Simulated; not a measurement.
# Co8Ta4Ga4, PBE: a self-consistent calculation at fixed positions

Program: an electronic-structure code (development build), plane waves with its own PAW datasets. The cell is a slab in vacuum. It was generated, and needn't be a real material.

## Input

Lengths are in Å, energies in eV and positions fractional. Keys for the starting density, mixing and convergence are left out.

```yaml
crystal:
  lattice:
    - [4.367212, 0.0, 0.0]
    - [2.188667, -3.695699, 0.0]
    - [0.0, 0.0, 29.71207354]
  atoms:
    - { symbol: Co, position: [0.510775, 0.466, 0.34117494], spin: 3.0 }
    - { symbol: Co, position: [0.825831, 0.749234, 0.45504087], spin: 3.0 }
    - { symbol: Co, position: [0.268717, 0.054527, 0.56920101], spin: 3.0 }
    - { symbol: Co, position: [0.605291, 0.401965, 0.68446576], spin: 3.0 }
    - { symbol: Co, position: [0.840542, 0.756093, 0.28607899], spin: 3.0 }
    - { symbol: Co, position: [0.177808, 0.089525, 0.39859035], spin: 3.0 }
    - { symbol: Co, position: [0.555738, 0.40944, 0.51523685], spin: 3.0 }
    - { symbol: Co, position: [0.957249, 0.703974, 0.62736163], spin: 3.0 }
    - { symbol: Ta, position: [0.850925, 0.750185, 0.36743975], spin: 0.0 }
    - { symbol: Ta, position: [0.233041, 0.071884, 0.48102623], spin: 0.0 }
    - { symbol: Ta, position: [0.60023, 0.369539, 0.60118687], spin: 0.0 }
    - { symbol: Ta, position: [0.970641, 0.663316, 0.71392101], spin: 0.0 }
    - { symbol: Ga, position: [0.131773, 0.14973, 0.31415637], spin: 0.0 }
    - { symbol: Ga, position: [0.547392, 0.393516, 0.43086886], spin: 0.0 }
    - { symbol: Ga, position: [0.907272, 0.70288, 0.53938325], spin: 0.0 }
    - { symbol: Ga, position: [0.279773, 0.022247, 0.65478074], spin: 0.0 }
kpoints:
  mp_grid: { grid: [5, 5, 1], shift: [0.5, 0.5, 0.0] }
magnetization:
  spin_polarized: true
scf:
  occupations: { method: fermi_dirac }
hamiltonian:
  pseudopotentials: { kind: paw }
  xc: pbe
efield:
  axis: 3
  dipole_correction: true
  amplitude: 0.162
basis:
  ecutwfc: 420
```

## Result

- Free energy: -95869.1264 eV per cell, -5991.8204 eV per atom (its zero depends on the PAW datasets)
- Energy extrapolated to zero smearing: -95868.9525 eV per cell
- Valence electrons: 240
- k-points at the start of the run: 13
- Spin: collinear

Electrons near each atom are the smooth valence density's integral over a sphere (radii in Å: Co 1.39, Ta 1.40, Ga 1.40). The spheres may overlap, only waves up to 11 Å⁻¹ are summed, and the values aren't ionic charges. The spin moments are the program's own, from other spheres that don't overlap.

| Atom | Electrons | Spin moment, μB |
|---|---|---|
| Co 1 | 16.75 | 0.70 |
| Co 2 | 17.07 | 0.81 |
| Co 3 | 16.86 | 0.96 |
| Co 4 | 16.90 | 0.14 |
| Co 5 | 16.39 | 1.07 |
| Co 6 | 16.94 | 0.73 |
| Co 7 | 16.92 | 0.95 |
| Co 8 | 16.93 | 1.03 |
| Ta 9 | 11.34 | -0.08 |
| Ta 10 | 11.33 | -0.03 |
| Ta 11 | 11.32 | -0.03 |
| Ta 12 | 10.93 | 0.07 |
| Ga 13 | 12.25 | -0.02 |
| Ga 14 | 12.39 | 0.01 |
| Ga 15 | 12.37 | 0.01 |
| Ga 16 | 12.32 | 0.01 |

Long-wave Fourier components of the smooth valence density, as the integral over the cell of the density times exp(-iG·r), in electrons:

| h k l | d, Å | Re | Im |
|---|---|---|---|
| 0 0 1 | 29.712 | -165 | -3.48 |
| 0 0 2 | 14.856 | 21.9 | 1.53 |
| 0 0 3 | 9.904 | 50.2 | 2.92 |
| 0 0 4 | 7.428 | -20.5 | -2.45 |
| 0 0 5 | 5.942 | -25.8 | -3.32 |
| 0 0 6 | 4.952 | 21.0 | 5.84 |
| 0 0 7 | 4.245 | 12.1 | -0.11 |
| 1 1 0 | 3.762 | -7.75 | -0.67 |
| 1 0 0 | 3.758 | 4.35 | 11.5 |
| 1 1 1 | 3.732 | -1.84 | 12.1 |
| 1 1 -1 | 3.732 | 8.75 | -4.12 |
| 1 0 1 | 3.728 | 6.58 | -8.41 |
| 1 0 -1 | 3.728 | -1.11 | 1.79 |
| 0 0 8 | 3.714 | -21.7 | -7.28 |

This state isn't known to be the ground state.
